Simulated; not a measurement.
# Co2La2Ge2, PBE: a self-consistent calculation at fixed positions

Program: an electronic-structure code (development build), plane waves with its own PAW datasets. The cell is strained, with displaced atoms. It was generated, and needn't be a real material.

## Input

Lengths are in Å, energies in eV and positions fractional. Keys for the starting density, mixing and convergence are left out.

```yaml
crystal:
  lattice:
    - [4.184095, -0.048426, -0.086763]
    - [-0.048426, 4.132544, -0.0038]
    - [-0.145391, -0.006367, 7.078176]
  atoms:
    - { symbol: Co, position: [0.068616, 0.961672, 0.983099] }
    - { symbol: Co, position: [0.504216, 0.513231, 0.011537] }
    - { symbol: La, position: [0.98454, 0.484809, 0.366145] }
    - { symbol: La, position: [0.518109, 0.010193, 0.697454] }
    - { symbol: Ge, position: [0.006222, 0.526065, 0.846576] }
    - { symbol: Ge, position: [0.535089, 0.982508, 0.176738] }
kpoints:
  mp_grid: { grid: [4, 4, 3], shift: [0.0, 0.5, 0.5] }
magnetization:
  spin_polarized: false
scf:
  occupations: { method: fermi_dirac, width: 0.0315 }
  lower_state_search: "off"
hamiltonian:
  pseudopotentials: { kind: paw }
  xc: pbe
basis:
  ecutwfc: 420
```

## Result

- Free energy: -31344.7886 eV per cell, -5224.1314 eV per atom (its zero depends on the PAW datasets)
- Energy extrapolated to zero smearing: -31344.7785 eV per cell
- Valence electrons: 84
- k-points at the start of the run: 24
- Spin: not polarised

Electrons near each atom are the smooth valence density's integral over a sphere (radii in Å: Co 1.39, La 1.40, Ge 1.40). The spheres may overlap, only waves up to 11 Å⁻¹ are summed, and the values aren't ionic charges.

| Atom | Electrons |
|---|---|
| Co 1 | 17.11 |
| Co 2 | 16.91 |
| La 3 | 8.24 |
| La 4 | 8.38 |
| Ge 5 | 13.59 |
| Ge 6 | 13.24 |

Long-wave Fourier components of the smooth valence density, as the integral over the cell of the density times exp(-iG·r), in electrons:

| h k l | d, Å | Re | Im |
|---|---|---|---|
| 0 0 1 | 7.074 | 36.3 | 1.38 |
| 1 0 0 | 4.181 | -1.07 | -2.27 |
| 0 1 0 | 4.132 | -0.22 | 6.77 |
| 1 0 -1 | 3.666 | -4.59 | -16.7 |
| 0 1 -1 | 3.572 | 0.79 | 13.2 |
| 0 1 1 | 3.564 | -0.62 | -0.53 |
| 0 0 2 | 3.537 | 11.7 | 4.44 |
| 1 0 1 | 3.536 | 1.30 | 6.53 |
| 1 -1 0 | 2.974 | -4.13 | -5.04 |
| 1 1 0 | 2.905 | -1.59 | -0.78 |
| 1 -1 -1 | 2.769 | 11.4 | -5.95 |
| 1 0 -2 | 2.757 | 0.33 | -31.3 |
| 1 1 -1 | 2.716 | 19.1 | -2.33 |
| 1 -1 1 | 2.715 | 19.8 | -6.43 |

This state isn't known to be the ground state. Spin polarisation was switched off, and a magnetic state may lie much lower.
